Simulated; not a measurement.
# KMg2Se6, PBE: a self-consistent calculation at fixed positions

Program: an electronic-structure code (development build), plane waves with its own PAW datasets. The cell is a known structure type with other elements put in, at an estimated volume. It was generated, and needn't be a real material.

## Input

Lengths are in Å, energies in eV and positions fractional. Keys for the starting density, mixing and convergence are left out.

```yaml
crystal:
  lattice:
    - [0.0, 5.41499, 0.0]
    - [3.957304, 0.0, 0.0]
    - [1.978652, 2.707495, -10.564375]
  atoms:
    - { symbol: K, position: [0.0, 0.0, 0.0] }
    - { symbol: Mg, position: [0.32085, 0.82085, 0.3583] }
    - { symbol: Mg, position: [0.67915, 0.17915, 0.6417] }
    - { symbol: Se, position: [0.2264, 0.2264, 0.5472] }
    - { symbol: Se, position: [0.7736, 0.7736, 0.4528] }
    - { symbol: Se, position: [0.6378, 0.39514, 0.20972] }
    - { symbol: Se, position: [0.15248, 0.39514, 0.20972] }
    - { symbol: Se, position: [0.3622, 0.60486, 0.79028] }
    - { symbol: Se, position: [0.84752, 0.60486, 0.79028] }
kpoints:
  mp_grid: { grid: [4, 5, 2], shift: [0.5, 0.0, 0.0] }
magnetization:
  spin_polarized: false
scf:
  occupations: { method: fermi_dirac }
  lower_state_search: "off"
hamiltonian:
  pseudopotentials: { kind: paw }
  xc: pbe
basis:
  ecutwfc: 420
```

## Result

- Free energy: -38203.9055 eV per cell, -4244.8784 eV per atom (its zero depends on the PAW datasets)
- Energy extrapolated to zero smearing: -38203.7821 eV per cell
- Valence electrons: 125
- k-points at the start of the run: 20
- Spin: not polarised

Electrons near each atom are the smooth valence density's integral over a sphere (radii in Å: K 1.40, Mg 1.40, Se 1.40). The spheres may overlap, only waves up to 11 Å⁻¹ are summed, and the values aren't ionic charges.

| Atom | Electrons |
|---|---|
| K 1 | 7.87 |
| Mg 2 | 8.81 |
| Mg 3 | 8.81 |
| Se 4 | 14.81 |
| Se 5 | 14.81 |
| Se 6 | 14.87 |
| Se 7 | 14.87 |
| Se 8 | 14.87 |
| Se 9 | 14.87 |

Long-wave Fourier components of the smooth valence density, as its integral over the cell times exp(-iG·r), in electrons:

| h k l | d, Å | Re | Im |
|---|---|---|---|
| 0 0 1 | 10.564 | -17.7 | 0.00 |
| 0 0 2 | 5.282 | -21.9 | 0.00 |
| 1 0 0 | 5.245 | 1.83 | 0.00 |
| 1 0 1 | 5.245 | 1.83 | 0.00 |
| 1 0 2 | 4.293 | 11.9 | 0.00 |
| 1 0 -1 | 4.293 | 11.9 | 0.00 |
| 0 1 0 | 3.890 | -22.9 | 0.00 |
| 0 1 1 | 3.890 | -22.9 | 0.00 |
| 0 0 3 | 3.522 | -28.6 | 0.00 |
| 0 1 2 | 3.450 | -0.48 | 0.00 |
| 0 1 -1 | 3.450 | -0.48 | 0.00 |
| 1 0 3 | 3.331 | 11.5 | 0.00 |
| 1 0 -2 | 3.331 | 11.5 | 0.00 |
| 1 1 1 | 3.195 | 15.7 | 0.00 |

This state isn't known to be the ground state.
